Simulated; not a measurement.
# Lu2O6B2, r2SCAN: a self-consistent calculation at fixed positions

Program: an electronic-structure code (development build), plane waves with its own PAW datasets. The cell is strained, with displaced atoms. It was generated, and needn't be a real material.

## Input

Lengths are in Å, energies in eV and positions fractional. Keys for the starting density, mixing and convergence are left out.

```yaml
crystal:
  lattice:
    - [2.462203, 4.276427, 0.004318]
    - [-2.469532, 4.280659, -0.003385]
    - [-2.45862, 1.428885, 5.414925]
  atoms:
    - { symbol: Lu, position: [0.00683, 0.000758, 0.000506] }
    - { symbol: Lu, position: [0.505371, 0.995758, 0.500706] }
    - { symbol: O, position: [0.973788, 0.778403, 0.748279] }
    - { symbol: O, position: [0.25068, 0.219114, 0.75147] }
    - { symbol: O, position: [0.524813, 0.502456, 0.752396] }
    - { symbol: O, position: [0.034963, 0.216408, 0.258264] }
    - { symbol: O, position: [0.75121, 0.776641, 0.24868] }
    - { symbol: O, position: [0.475686, 0.502357, 0.251466] }
    - { symbol: B, position: [0.245489, 0.503684, 0.745929] }
    - { symbol: B, position: [0.746708, 0.498202, 0.246905] }
kpoints:
  mp_grid: { grid: [4, 5, 4], shift: [0.0, 0.0, 0.5] }
magnetization:
  spin_polarized: false
scf:
  occupations: { method: fermi_dirac, width: 0.0606 }
  lower_state_search: "off"
hamiltonian:
  pseudopotentials: { kind: paw }
  xc: r2scan
basis:
  ecutwfc: 500
```

## Result

- Free energy: -33229.5322 eV per cell, -3322.9532 eV per atom (its zero depends on the PAW datasets)
- Energy extrapolated to zero smearing: -33229.5322 eV per cell
- Valence electrons: 92
- k-points at the start of the run: 40
- Spin: not polarised

Electrons near each atom are the smooth valence density's integral over a sphere (radii in Å: Lu 1.40, O 0.95, B 1.15). The spheres may overlap, only waves up to 11 Å⁻¹ are summed, and the values aren't ionic charges.

| Atom | Electrons |
|---|---|
| Lu 1 | 22.92 |
| Lu 2 | 22.94 |
| O 3 | 5.96 |
| O 4 | 5.94 |
| O 5 | 5.94 |
| O 6 | 5.94 |
| O 7 | 5.93 |
| O 8 | 5.98 |
| B 9 | 5.41 |
| B 10 | 5.47 |

Long-wave Fourier components of the smooth valence density, as the integral over the cell of the density times exp(-iG·r), in electrons:

| h k l | d, Å | Re | Im |
|---|---|---|---|
| 0 0 1 | 5.419 | -0.24 | 0.03 |
| 1 1 0 | 4.137 | 0.08 | -1.06 |
| 0 1 1 | 4.133 | -0.09 | -0.43 |
| 1 0 0 | 4.133 | -0.05 | -0.44 |
| 0 1 0 | 3.788 | 28.9 | 0.65 |
| 1 1 1 | 3.786 | 28.5 | -1.01 |
| 1 0 -1 | 3.776 | 28.2 | -1.27 |
| 1 0 1 | 2.948 | 41.8 | -1.28 |
| 1 1 -1 | 2.946 | 42.2 | -0.72 |
| 0 1 2 | 2.942 | 42.6 | -0.16 |
| 0 0 2 | 2.709 | 4.77 | 0.23 |
| 0 1 -1 | 2.591 | -0.04 | -0.34 |
| 1 1 2 | 2.589 | 0.45 | -0.24 |
| 1 0 -2 | 2.583 | -0.18 | -0.11 |

This state isn't known to be the ground state.
